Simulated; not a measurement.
# Nb2PtCu3O8Na2, a composed functional: a self-consistent calculation at fixed positions

Program: an electronic-structure code (development build), plane waves with its own PAW datasets. The cell is a crystal's, with a point defect. It was generated, and needn't be a real material.

## Input

Lengths are in Å, energies in eV and positions fractional. Keys for the starting density, mixing and convergence are left out.

```yaml
crystal:
  lattice:
    - [-6.164257, -0.0482, 0.017175]
    - [-0.012806, -0.050794, 4.778629]
    - [0.05319, 7.558186, 2.305089]
  atoms:
    - { symbol: Nb, position: [0.741622, 0.86961, 0.77318] }
    - { symbol: Nb, position: [0.25148, 0.65748, 0.235778] }
    - { symbol: Pt, position: [0.756964, 0.349217, 0.783975] }
    - { symbol: Cu, position: [0.251781, 0.15288, 0.219769] }
    - { symbol: Cu, position: [0.490845, 0.719267, 0.006024] }
    - { symbol: Cu, position: [0.997323, 0.724199, 0.002499] }
    - { symbol: O, position: [0.752045, 0.003969, 0.992731] }
    - { symbol: O, position: [0.261878, 0.978534, 0.01235] }
    - { symbol: O, position: [0.492902, 0.625307, 0.782797] }
    - { symbol: O, position: [0.501152, 0.39579, 0.230637] }
    - { symbol: O, position: [0.0044, 0.629602, 0.776795] }
    - { symbol: O, position: [0.996614, 0.40879, 0.211108] }
    - { symbol: O, position: [0.760076, 0.206927, 0.579453] }
    - { symbol: O, position: [0.244722, 0.784248, 0.429357] }
    - { symbol: Na, position: [0.753522, 0.843692, 0.358851] }
    - { symbol: Na, position: [0.250339, 0.175978, 0.646447] }
kpoints:
  mp_grid: { grid: [3, 4, 3], shift: [0.5, 0.5, 0.5] }
magnetization:
  spin_polarized: false
scf:
  occupations: { method: fermi_dirac }
  lower_state_search: "off"
hamiltonian:
  pseudopotentials: { kind: paw }
  xc:
    exchange: { pbe: { weight: 1.0, kappa: 0.987, mu: 0.1132 } }
    correlation: pbe
basis:
  ecutwfc: 420
```

## Result

- Free energy: -48463.6949 eV per cell, -3028.9809 eV per atom (its zero depends on the PAW datasets)
- Energy extrapolated to zero smearing: -48463.6148 eV per cell
- Valence electrons: 167
- k-points at the start of the run: 18
- Spin: not polarised

Electrons near each atom are the smooth valence density's integral over a sphere (radii in Å: Nb 1.40, Pt 1.40, Cu 1.40, O 0.95, Na 1.40). The spheres may overlap, only waves up to 11 Å⁻¹ are summed, and the values aren't ionic charges.

| Atom | Electrons |
|---|---|
| Nb 1 | 12.81 |
| Nb 2 | 12.63 |
| Pt 3 | 17.83 |
| Cu 4 | 19.33 |
| Cu 5 | 19.57 |
| Cu 6 | 19.55 |
| O 7 | 5.71 |
| O 8 | 5.68 |
| O 9 | 5.68 |
| O 10 | 5.63 |
| O 11 | 5.67 |
| O 12 | 5.63 |
| O 13 | 5.73 |
| O 14 | 5.70 |
| Na 15 | 8.09 |
| Na 16 | 8.09 |

Long-wave Fourier components of the smooth valence density, as its integral over the cell times exp(-iG·r), in electrons:

| h k l | d, Å | Re | Im |
|---|---|---|---|
| 0 0 1 | 7.582 | 40.9 | -2.38 |
| 1 0 0 | 6.164 | 0.22 | -2.85 |
| 1 0 -1 | 4.819 | 42.5 | -1.27 |
| 1 0 1 | 4.747 | -43.1 | 0.54 |
| 0 1 0 | 4.585 | 1.20 | 24.0 |
| 0 1 1 | 4.529 | -3.66 | 25.2 |
| 0 0 2 | 3.791 | -17.3 | -1.78 |
| 1 1 0 | 3.696 | -2.90 | -5.20 |
| 1 -1 0 | 3.662 | 2.11 | -4.81 |
| 1 1 1 | 3.650 | 1.16 | 6.39 |
| 1 -1 -1 | 3.649 | -0.05 | 8.08 |
| 0 1 -1 | 3.510 | -4.77 | 33.3 |
| 0 1 2 | 3.435 | -8.24 | 36.3 |
| 1 0 -2 | 3.252 | 21.0 | 3.70 |

This state isn't known to be the ground state.
